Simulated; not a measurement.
# Pt2Tl4O6TaYBa2, a composed functional: a self-consistent calculation at fixed positions

Program: an electronic-structure code (development build), plane waves with its own PAW datasets. The cell is a stack of two films. It was generated, and needn't be a real material.

## Input

Lengths are in Å, energies in eV and positions fractional. Keys for the starting density, mixing and convergence are left out.

```yaml
crystal:
  lattice:
    - [5.71223, -0.033694, 0.040455]
    - [2.783923, -5.096074, -0.022103]
    - [0.070765, 0.083023, 10.282497]
  atoms:
    - { symbol: Pt, position: [0.708165, 0.355328, 0.153628] }
    - { symbol: Pt, position: [0.1851, 0.872004, 0.156673] }
    - { symbol: Tl, position: [0.376065, 0.528708, 0.363776] }
    - { symbol: Tl, position: [0.187055, 0.34879, 0.067087] }
    - { symbol: Tl, position: [0.018068, 0.204176, 0.377239] }
    - { symbol: Tl, position: [0.696601, 0.818445, 0.23894] }
    - { symbol: O, position: [0.486973, 0.499745, 0.796117] }
    - { symbol: O, position: [0.663115, 0.114673, 0.543151] }
    - { symbol: O, position: [0.096463, 0.188001, 0.566127] }
    - { symbol: O, position: [0.938797, 0.563875, 0.82927] }
    - { symbol: Ta, position: [0.555237, 0.718317, 0.948193] }
    - { symbol: O, position: [0.484531, 0.953542, 0.82217] }
    - { symbol: O, position: [0.140434, 0.685352, 0.563284] }
    - { symbol: "Y", position: [0.260835, 0.337661, 0.676025] }
    - { symbol: Ba, position: [0.002723, 0.965725, 0.810355] }
    - { symbol: Ba, position: [0.649748, 0.646887, 0.583424] }
kpoints:
  mp_grid: { grid: [4, 4, 2], shift: [0.0, 0.5, 0.5] }
magnetization:
  spin_polarized: false
scf:
  occupations: { method: fermi_dirac }
  lower_state_search: "off"
hamiltonian:
  pseudopotentials: { kind: paw }
  xc: { exchange: rpw86, correlation: lyp }
basis:
  ecutwfc: 420
```

## Result

- Free energy: -100549.1103 eV per cell, -6284.3194 eV per atom (its zero depends on the PAW datasets)
- Energy extrapolated to zero smearing: -100549.0293 eV per cell
- Valence electrons: 168
- k-points at the start of the run: 16
- Spin: not polarised

Electrons near each atom are the smooth valence density's integral over a sphere (radii in Å: Pt 1.40, Tl 1.40, O 0.95, Ta 1.40, Y 1.40, Ba 1.40). The spheres may overlap, only waves up to 11 Å⁻¹ are summed, and the values aren't ionic charges.

| Atom | Electrons |
|---|---|
| Pt 1 | 17.02 |
| Pt 2 | 16.98 |
| Tl 3 | 11.38 |
| Tl 4 | 11.30 |
| Tl 5 | 11.49 |
| Tl 6 | 11.36 |
| O 7 | 5.65 |
| O 8 | 5.50 |
| O 9 | 5.83 |
| O 10 | 5.66 |
| Ta 11 | 11.42 |
| O 12 | 5.81 |
| O 13 | 5.63 |
| Y 14 | 9.42 |
| Ba 15 | 7.41 |
| Ba 16 | 7.45 |

Long-wave Fourier components of the smooth valence density, as its integral over the cell times exp(-iG·r), in electrons:

| h k l | d, Å | Re | Im |
|---|---|---|---|
| 0 0 1 | 10.281 | 7.46 | -15.1 |
| 0 0 2 | 5.140 | -12.6 | -17.6 |
| 0 1 0 | 5.079 | -12.6 | 1.37 |
| 1 0 0 | 4.996 | -2.23 | -8.39 |
| 1 1 0 | 4.961 | 11.7 | -18.1 |
| 0 1 -1 | 4.584 | 2.73 | 13.1 |
| 1 0 1 | 4.529 | -2.62 | -0.91 |
| 0 1 1 | 4.524 | -3.53 | 9.05 |
| 1 1 1 | 4.475 | -9.40 | -31.8 |
| 1 1 -1 | 4.461 | 7.80 | 8.81 |
| 1 0 -1 | 4.458 | -11.1 | 7.27 |
| 0 1 -2 | 3.643 | 6.66 | -5.65 |
| 1 0 2 | 3.619 | -2.06 | -11.7 |
| 0 1 2 | 3.584 | -12.3 | -7.49 |

This state isn't known to be the ground state.
